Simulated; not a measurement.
# C2NO2H3, a composed functional: a self-consistent calculation at fixed positions

Program: an electronic-structure code (development build), plane waves with its own PAW datasets. The system is an isolated atom, molecule or cluster in a periodic box.

## Input

Lengths are in Å, energies in eV and positions fractional. Keys for the starting density, mixing and convergence are left out.

```yaml
crystal:
  lattice:
    - [11.210952, 0.0, 0.0]
    - [0.0, 12.422885, 0.0]
    - [0.0, 0.0, 11.67553]
  atoms:
    - { symbol: C, position: [0.471756621, 0.428554099, 0.43608368], spin: 1.0 }
    - { symbol: C, position: [0.451483457, 0.485877725, 0.545967667], spin: 0.0 }
    - { symbol: "N", position: [0.474047738, 0.581219288, 0.560624599], spin: 0.0 }
    - { symbol: O, position: [0.525560707, 0.649790658, 0.477771417], spin: 0.0 }
    - { symbol: O, position: [0.396327732, 0.420239469, 0.638918908], spin: 1.0 }
    - { symbol: H, position: [0.425068852, 0.481060448, 0.361081092], spin: 0.0 }
    - { symbol: H, position: [0.431368438, 0.350209342, 0.432921592], spin: 0.0 }
    - { symbol: H, position: [0.603672268, 0.612711167, 0.460962643], spin: 0.0 }
kpoints:
  mp_grid: { grid: [1, 1, 1], shift: [0.0, 0.0, 0.0] }
magnetization:
  spin_polarized: true
scf:
  occupations: { method: fermi_dirac }
hamiltonian:
  pseudopotentials: { kind: paw }
  xc: { exchange: rpw86, correlation: lda }
basis:
  ecutwfc: 420
```

## Result

- Free energy: -2119.2953 eV per cell, -264.9119 eV per atom (its zero depends on the PAW datasets)
- Energy extrapolated to zero smearing: -2119.2588 eV per cell
- Valence electrons: 28
- k-points at the start of the run: 1
- Spin: collinear
- Total spin moment of the cell: about 1.8 μB

Electrons near each atom are the smooth valence density's integral over a sphere (radii in Å: C 1.06, N 1.02, O 0.95, H 0.66). The spheres may overlap, only waves up to 11 Å⁻¹ are summed, and the values aren't ionic charges. The spin moments are the program's own, from other spheres that don't overlap.

| Atom | Electrons | Spin moment, μB |
|---|---|---|
| C 1 | 4.18 | 0.14 |
| C 2 | 5.00 | -0.02 |
| N 3 | 5.50 | 0.14 |
| O 4 | 5.83 | 0.05 |
| O 5 | 5.46 | 0.45 |
| H 6 | 0.75 | 0.00 |
| H 7 | 0.90 | 0.00 |
| H 8 | 0.95 | 0.00 |

Long-wave Fourier components of the smooth valence density, as its integral over the cell times exp(-iG·r), in electrons:

| h k l | d, Å | Re | Im |
|---|---|---|---|
| 0 1 0 | 12.423 | -22.4 | 2.00 |
| 0 0 1 | 11.675 | -23.6 | 3.96 |
| 1 0 0 | 11.211 | -25.2 | -5.67 |
| 0 1 1 | 8.508 | 19.8 | -6.71 |
| 0 1 -1 | 8.508 | 17.5 | 0.74 |
| 1 1 0 | 8.323 | 16.9 | 2.75 |
| 1 -1 0 | 8.323 | 23.1 | 7.72 |
| 1 0 1 | 8.087 | 24.4 | 0.89 |
| 1 0 -1 | 8.087 | 18.6 | 6.89 |
| 1 1 1 | 6.777 | -17.7 | 1.66 |
| 1 1 -1 | 6.777 | -11.4 | -2.60 |
| 1 -1 1 | 6.777 | -21.0 | -3.27 |
| 1 -1 -1 | 6.777 | -17.5 | -10.5 |
| 0 2 0 | 6.211 | 9.74 | -0.76 |

This state isn't known to be the ground state.
